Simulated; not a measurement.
# PtBr2, B3LYP5: a self-consistent calculation at fixed positions

Program: an electronic-structure code (development build), plane waves with its own PAW datasets. The system is an isolated atom, molecule or cluster in a periodic box.

## Input

Lengths are in Å, energies in eV and positions fractional. Keys for the starting density, mixing and convergence are left out.

```yaml
crystal:
  lattice:
    - [11.648986, 0.0, 0.0]
    - [0.0, 14.158282, 0.0]
    - [0.0, 0.0, 11.909866]
  atoms:
    - { symbol: Pt, position: [0.497038361, 0.496013273, 0.500601862] }
    - { symbol: Br, position: [0.434312707, 0.357338732, 0.575200705] }
    - { symbol: Br, position: [0.565687293, 0.642661268, 0.424799295] }
kpoints:
  mp_grid: { grid: [1, 1, 1], shift: [0, 0, 0] }
magnetization:
  spin_polarized: false
scf:
  occupations: { method: fermi_dirac }
hamiltonian:
  pseudopotentials: { kind: paw }
  xc: b3lyp5
basis:
  ecutwfc: 420
```

## Result

- Free energy: -18106.9722 eV per cell, -6035.6574 eV per atom (its zero depends on the PAW datasets)
- Valence electrons: 32
- k-points at the start of the run: 1
- Spin: not polarised

Electrons near each atom are the smooth valence density's integral over a sphere (radii in Å: Pt 1.40, Br 1.40). The spheres may overlap, only waves up to 11 Å⁻¹ are summed, and the values aren't ionic charges.

| Atom | Electrons |
|---|---|
| Pt 1 | 16.77 |
| Br 2 | 6.09 |
| Br 3 | 6.00 |

Long-wave Fourier components of the smooth valence density, as its integral over the cell times exp(-iG·r), in electrons:

| h k l | d, Å | Re | Im |
|---|---|---|---|
| 0 1 0 | 14.158 | -25.9 | -0.41 |
| 0 0 1 | 11.910 | -29.1 | 0.05 |
| 1 0 0 | 11.649 | -29.3 | -0.30 |
| 0 1 1 | 9.114 | 28.4 | 0.34 |
| 0 1 -1 | 9.114 | 19.5 | 0.45 |
| 1 1 0 | 8.996 | 20.2 | 0.70 |
| 1 -1 0 | 8.996 | 28.0 | -0.09 |
| 1 0 1 | 8.328 | 29.1 | 0.25 |
| 1 0 -1 | 8.328 | 24.5 | 0.34 |
| 1 1 1 | 7.178 | -24.3 | -0.63 |
| 1 1 -1 | 7.178 | -13.8 | -0.74 |
| 1 -1 1 | 7.178 | -23.2 | 0.14 |
| 1 -1 -1 | 7.178 | -28.0 | 0.04 |
| 0 2 0 | 7.079 | 13.7 | 0.79 |

This state isn't known to be the ground state.
